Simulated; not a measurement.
# Sr2GaPdO6, BLYP: a self-consistent calculation at fixed positions

Program: an electronic-structure code (development build), plane waves with its own PAW datasets. The cell is a known structure type with other elements put in, then strained and with its atoms displaced. It was generated, and needn't be a real material.

## Input

Lengths are in Å, energies in eV and positions fractional. Keys for the starting density, mixing and convergence are left out.

```yaml
crystal:
  lattice:
    - [0.068106, 5.268695, -0.041981]
    - [5.476572, 0.068106, 0.058899]
    - [2.730638, 2.698124, -4.077369]
  atoms:
    - { symbol: Sr, position: [0.757728, 0.235507, 0.457206] }
    - { symbol: Sr, position: [0.265577, 0.792679, 0.48722] }
    - { symbol: Ga, position: [0.988616, 0.045074, 0.929669] }
    - { symbol: Pd, position: [0.452138, 0.450213, 0.050374] }
    - { symbol: O, position: [0.246311, 0.258662, 0.457108] }
    - { symbol: O, position: [0.758356, 0.768198, 0.475894] }
    - { symbol: O, position: [0.228863, 0.263317, 0.991192] }
    - { symbol: O, position: [0.215647, 0.715578, 0.053093] }
    - { symbol: O, position: [0.736438, 0.708681, 0.045319] }
    - { symbol: O, position: [0.768376, 0.231259, 0.988471] }
kpoints:
  mp_grid: { grid: [4, 4, 5], shift: [0.5, 0.5, 0.5] }
magnetization:
  spin_polarized: false
scf:
  occupations: { method: fermi_dirac, width: 0.011 }
  lower_state_search: "off"
hamiltonian:
  pseudopotentials: { kind: paw }
  xc: blyp
basis:
  ecutwfc: 420
```

## Result

- Free energy: -21306.7067 eV per cell, -2130.6707 eV per atom (its zero depends on the PAW datasets)
- Energy extrapolated to zero smearing: -21306.7038 eV per cell
- Valence electrons: 87
- k-points at the start of the run: 40
- Spin: not polarised

Electrons near each atom are the smooth valence density's integral over a sphere (radii in Å: Sr 1.40, Ga 1.40, Pd 1.40, O 0.95). The spheres may overlap, only waves up to 11 Å⁻¹ are summed, and the values aren't ionic charges.

| Atom | Electrons |
|---|---|
| Sr 1 | 8.16 |
| Sr 2 | 8.12 |
| Ga 3 | 13.99 |
| Pd 4 | 18.78 |
| O 5 | 6.00 |
| O 6 | 5.57 |
| O 7 | 5.77 |
| O 8 | 5.65 |
| O 9 | 5.68 |
| O 10 | 5.98 |

Long-wave Fourier components of the smooth valence density, as its integral over the cell times exp(-iG·r), in electrons:

| h k l | d, Å | Re | Im |
|---|---|---|---|
| 0 1 0 | 4.593 | -3.10 | -7.80 |
| 0 1 1 | 4.504 | -6.78 | 1.26 |
| 1 0 1 | 4.459 | -2.80 | 5.37 |
| 1 0 0 | 4.396 | -0.92 | -3.13 |
| 0 0 1 | 4.085 | 20.1 | -6.76 |
| 1 1 1 | 3.845 | 21.1 | 7.20 |
| 1 -1 0 | 3.748 | 20.8 | 5.20 |
| 1 1 0 | 2.805 | 16.8 | 3.97 |
| 1 -1 1 | 2.798 | 15.9 | 3.35 |
| 1 1 2 | 2.795 | 17.1 | 3.90 |
| 0 2 1 | 2.737 | 17.7 | 0.23 |
| 1 -1 -1 | 2.727 | 18.3 | 3.38 |
| 2 0 1 | 2.634 | 16.3 | 8.65 |
| 0 1 -1 | 2.459 | -6.42 | -11.9 |

This state isn't known to be the ground state.
